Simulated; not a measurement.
# CuF2, a composed functional: a self-consistent calculation at fixed positions

Program: an electronic-structure code (development build), plane waves with its own PAW datasets. The system is an isolated atom, molecule or cluster in a periodic box.

## Input

Lengths are in Å, energies in eV and positions fractional. Keys for the starting density, mixing and convergence are left out.

```yaml
crystal:
  lattice:
    - [15.381592, 0.0, 0.0]
    - [0.0, 15.381592, 0.0]
    - [0.0, 0.0, 15.381592]
  atoms:
    - { symbol: Cu, position: [0.5, 0.5, 0.5] }
    - { symbol: F, position: [0.5, 0.5, 0.612560237] }
    - { symbol: F, position: [0.5, 0.5, 0.387439763] }
kpoints:
  mp_grid: { grid: [1, 1, 1], shift: [0.0, 0.0, 0.0] }
magnetization:
  spin_polarized: false
scf:
  occupations: { method: fermi_dirac }
  lower_state_search: "off"
hamiltonian:
  pseudopotentials: { kind: paw }
  xc:
    exchange: { pbe: { weight: 1.0, kappa: 1.022, mu: 0.1675 } }
    correlation: lda
basis:
  ecutwfc: 420
```

## Result

- Free energy: -8260.7118 eV per cell, -2753.5706 eV per atom (its zero depends on the PAW datasets)
- Energy extrapolated to zero smearing: -8260.5842 eV per cell
- Valence electrons: 33
- k-points at the start of the run: 1
- Spin: not polarised

Electrons near each atom are the smooth valence density's integral over a sphere (radii in Å: Cu 1.40, F 0.96). The spheres may overlap, only waves up to 11 Å⁻¹ are summed, and the values aren't ionic charges.

| Atom | Electrons |
|---|---|
| Cu 1 | 19.17 |
| F 2 | 6.65 |
| F 3 | 6.65 |

Long-wave Fourier components of the smooth valence density, as its integral over the cell times exp(-iG·r), in electrons:

| h k l | d, Å | Re | Im |
|---|---|---|---|
| 0 0 1 | 15.382 | -29.1 | 0.00 |
| 0 1 0 | 15.382 | -32.6 | 0.00 |
| 1 0 0 | 15.382 | -32.6 | 0.00 |
| 0 1 1 | 10.876 | 28.8 | 0.00 |
| 0 1 -1 | 10.876 | 28.8 | 0.00 |
| 1 0 1 | 10.876 | 28.8 | 0.00 |
| 1 0 -1 | 10.876 | 28.8 | 0.00 |
| 1 1 0 | 10.876 | 32.3 | 0.00 |
| 1 -1 0 | 10.876 | 32.3 | 0.00 |
| 1 1 1 | 8.881 | -28.5 | 0.00 |
| 1 1 -1 | 8.881 | -28.5 | 0.00 |
| 1 -1 1 | 8.881 | -28.5 | 0.00 |
| 1 -1 -1 | 8.881 | -28.5 | 0.00 |
| 0 0 2 | 7.691 | 19.7 | 0.00 |

This state isn't known to be the ground state.
